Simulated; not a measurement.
# Br4La, a composed functional: a self-consistent calculation at fixed positions

Program: an electronic-structure code (development build), plane waves with its own PAW datasets. The cell is a known structure type with other elements put in, at an estimated volume. It was generated, and needn't be a real material.

## Input

Lengths are in Å, energies in eV and positions fractional. Keys for the starting density, mixing and convergence are left out.

```yaml
crystal:
  lattice:
    - [4.348704, 4.566441, 0.0]
    - [4.348704, -4.566441, 0.0]
    - [0.0, 0.0, -3.905004]
  atoms:
    - { symbol: Br, position: [0.1894, 0.8106, 0.5] }
    - { symbol: Br, position: [0.8106, 0.1894, 0.5] }
    - { symbol: La, position: [0.0, 0.0, 0.0] }
    - { symbol: Br, position: [0.2852, 0.2852, 0.0] }
    - { symbol: Br, position: [0.7148, 0.7148, 0.0] }
kpoints:
  mp_grid: { grid: [2, 2, 3], shift: [0, 0, 0] }
magnetization:
  spin_polarized: false
scf:
  occupations: { method: fermi_dirac, width: 0.0599 }
hamiltonian:
  pseudopotentials: { kind: paw }
  xc:
    exchange: pbe
    correlation: pbe
    exx: [{ coeff: 0.309, omega: 0.527 }, { coeff: 0.076 }]
basis:
  ecutwfc: 420
```

## Result

The hybrid ran on the mesh above. Its free energy and density were then corrected to a 3×3×5 mesh, by adding the change that a PBE run showed between the two meshes.

- Free energy: -17399.8992 eV per cell, -3479.9798 eV per atom (its zero depends on the PAW datasets)
- Valence electrons: 39
- k-points at the start of the run: 6
- Spin: not polarised

Electrons near each atom are the smooth valence density's integral over a sphere (radii in Å: Br 1.40, La 1.40). The spheres may overlap, only waves up to 11 Å⁻¹ are summed, and the values aren't ionic charges.

| Atom | Electrons |
|---|---|
| Br 1 | 6.33 |
| Br 2 | 6.33 |
| La 3 | 8.72 |
| Br 4 | 6.10 |
| Br 5 | 6.10 |

Long-wave Fourier components of the smooth valence density, as its integral over the cell times exp(-iG·r), in electrons:

| h k l | d, Å | Re | Im |
|---|---|---|---|
| 0 1 0 | 6.298 | 10.2 | 0.00 |
| 1 0 0 | 6.298 | 10.2 | 0.00 |
| 1 -1 0 | 4.566 | 9.34 | 0.00 |
| 1 1 0 | 4.349 | 7.31 | 0.00 |
| 0 0 1 | 3.905 | 5.55 | 0.00 |
| 0 1 1 | 3.319 | 0.72 | 0.00 |
| 0 1 -1 | 3.319 | 0.72 | 0.00 |
| 1 0 1 | 3.319 | 0.72 | 0.00 |
| 1 0 -1 | 3.319 | 0.72 | 0.00 |
| 0 2 0 | 3.149 | -5.73 | 0.00 |
| 2 0 0 | 3.149 | -5.73 | 0.00 |
| 1 -1 1 | 2.968 | 13.5 | 0.00 |
| 1 -1 -1 | 2.968 | 13.5 | 0.00 |
| 1 1 1 | 2.905 | -6.51 | 0.00 |

This state isn't known to be the ground state.
